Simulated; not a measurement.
# Bi2Se3, r2SCAN: a self-consistent calculation at fixed positions

Program: an electronic-structure code (development build), plane waves with its own PAW datasets. The cell is a slab in vacuum. It was generated, and needn't be a real material.

## Input

Lengths are in Å, energies in eV and positions fractional. Keys for the starting density, mixing and convergence are left out.

```yaml
crystal:
  lattice:
    - [4.115706, 0.0, 0.0]
    - [-2.042987, 9.539324, 0.0]
    - [0.0, 0.0, 11.778162]
  atoms:
    - { symbol: Bi, position: [0.477515, 0.204979, 0.016984] }
    - { symbol: Bi, position: [0.794859, 0.803851, 0.093677] }
    - { symbol: Se, position: [0.2949, 0.959075, 0.204522] }
    - { symbol: Se, position: [0.636133, 0.583043, 0.271106] }
    - { symbol: Se, position: [0.012461, 0.339329, 0.145584] }
kpoints:
  mp_grid: { grid: [5, 2, 1], shift: [0.0, 0.5, 0.0] }
magnetization:
  spin_polarized: false
scf:
  occupations: { method: gaussian, width: 0.0164 }
  lower_state_search: "off"
hamiltonian:
  pseudopotentials: { kind: paw }
  xc: r2scan
basis:
  ecutwfc: 500
```

## Result

- Free energy: -41254.7971 eV per cell, -8250.9594 eV per atom (its zero depends on the PAW datasets)
- Energy extrapolated to zero smearing: -41254.7971 eV per cell
- Valence electrons: 78
- k-points at the start of the run: 5
- Spin: not polarised

Electrons near each atom are the smooth valence density's integral over a sphere (radii in Å: Bi 1.40, Se 1.40). The spheres may overlap, only waves up to 11 Å⁻¹ are summed, and the values aren't ionic charges.

| Atom | Electrons |
|---|---|
| Bi 1 | 12.63 |
| Bi 2 | 12.67 |
| Se 3 | 14.82 |
| Se 4 | 14.66 |
| Se 5 | 14.71 |

Long-wave Fourier components of the smooth valence density, as its integral over the cell times exp(-iG·r), in electrons:

| h k l | d, Å | Re | Im |
|---|---|---|---|
| 0 0 1 | 11.778 | 37.6 | -52.2 |
| 0 1 0 | 9.539 | 1.69 | -1.62 |
| 0 1 1 | 7.413 | 14.8 | -7.37 |
| 0 1 -1 | 7.413 | 1.63 | -12.5 |
| 0 0 2 | 5.889 | -12.8 | -31.8 |
| 0 1 2 | 5.011 | 3.25 | -20.6 |
| 0 1 -2 | 5.011 | 10.4 | -5.87 |
| 0 2 0 | 4.770 | -5.41 | 7.95 |
| 0 2 1 | 4.421 | -9.60 | 3.05 |
| 0 2 -1 | 4.421 | -24.2 | 17.8 |
| 1 0 0 | 4.024 | -6.29 | 4.66 |
| 1 -1 0 | 4.022 | 8.21 | -13.1 |
| 0 0 3 | 3.926 | -8.72 | 1.92 |
| 1 0 1 | 3.808 | 2.45 | 2.27 |

This state isn't known to be the ground state.
